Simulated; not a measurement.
# Te4CdC2, a composed functional: a self-consistent calculation at fixed positions

Program: an electronic-structure code (development build), plane waves with its own PAW datasets. The cell is a known structure type with other elements put in, at an estimated volume. It was generated, and needn't be a real material.

## Input

Lengths are in Å, energies in eV and positions fractional. Keys for the starting density, mixing and convergence are left out.

```yaml
crystal:
  lattice:
    - [0.0, 5.823835, 0.0]
    - [5.823835, 0.0, 0.0]
    - [2.911917, 2.911917, -5.914908]
  atoms:
    - { symbol: Te, position: [0.375, 0.375, 0.75] }
    - { symbol: Te, position: [0.625, 0.125, 0.25] }
    - { symbol: Te, position: [0.875, 0.875, 0.75] }
    - { symbol: Te, position: [0.125, 0.625, 0.25] }
    - { symbol: Cd, position: [0.0, 0.0, 0.0] }
    - { symbol: C, position: [0.75, 0.25, 0.5] }
    - { symbol: C, position: [0.5, 0.5, 0.0] }
kpoints:
  mp_grid: { grid: [2, 2, 2], shift: [0, 0, 0] }
magnetization:
  spin_polarized: false
scf:
  occupations: { method: fermi_dirac }
hamiltonian:
  pseudopotentials: { kind: paw }
  xc: { exchange: pbe, correlation: pbe, exx: { coeff: 0.169 } }
basis:
  ecutwfc: 420
```

## Result

The hybrid ran on the mesh above. Its free energy and density were then corrected to a 4×4×3 mesh, by adding the change that a PBE run showed between the two meshes.

- Free energy: -36677.9056 eV per cell, -5239.7008 eV per atom (its zero depends on the PAW datasets)
- Valence electrons: 92
- k-points at the start of the run: 4
- Spin: not polarised

Electrons near each atom are the smooth valence density's integral over a sphere (radii in Å: Te 1.40, Cd 1.40, C 1.06). The spheres may overlap, only waves up to 11 Å⁻¹ are summed, and the values aren't ionic charges.

| Atom | Electrons |
|---|---|
| Te 1 | 14.01 |
| Te 2 | 14.01 |
| Te 3 | 14.01 |
| Te 4 | 14.01 |
| Cd 5 | 19.23 |
| C 6 | 3.18 |
| C 7 | 3.18 |

Long-wave Fourier components of the smooth valence density, as its integral over the cell times exp(-iG·r), in electrons:

| h k l | d, Å | Re | Im |
|---|---|---|---|
| 0 0 1 | 5.915 | 17.7 | 0.00 |
| 0 1 0 | 5.225 | 13.9 | -3.21 |
| 0 1 1 | 5.225 | 13.9 | 3.21 |
| 1 0 0 | 5.225 | 13.9 | 3.21 |
| 1 0 1 | 5.225 | 13.9 | -3.21 |
| 1 -1 0 | 4.118 | 15.8 | 0.00 |
| 1 1 1 | 4.118 | 15.8 | 0.00 |
| 1 1 2 | 3.380 | 19.6 | -41.1 |
| 1 -1 1 | 3.380 | 19.6 | 41.1 |
| 1 -1 -1 | 3.380 | 19.6 | -41.1 |
| 1 1 0 | 3.380 | 19.6 | 41.1 |
| 0 1 2 | 3.265 | 11.8 | -2.31 |
| 1 0 2 | 3.265 | 11.8 | 2.31 |
| 0 1 -1 | 3.265 | 11.8 | 2.31 |

This state isn't known to be the ground state.
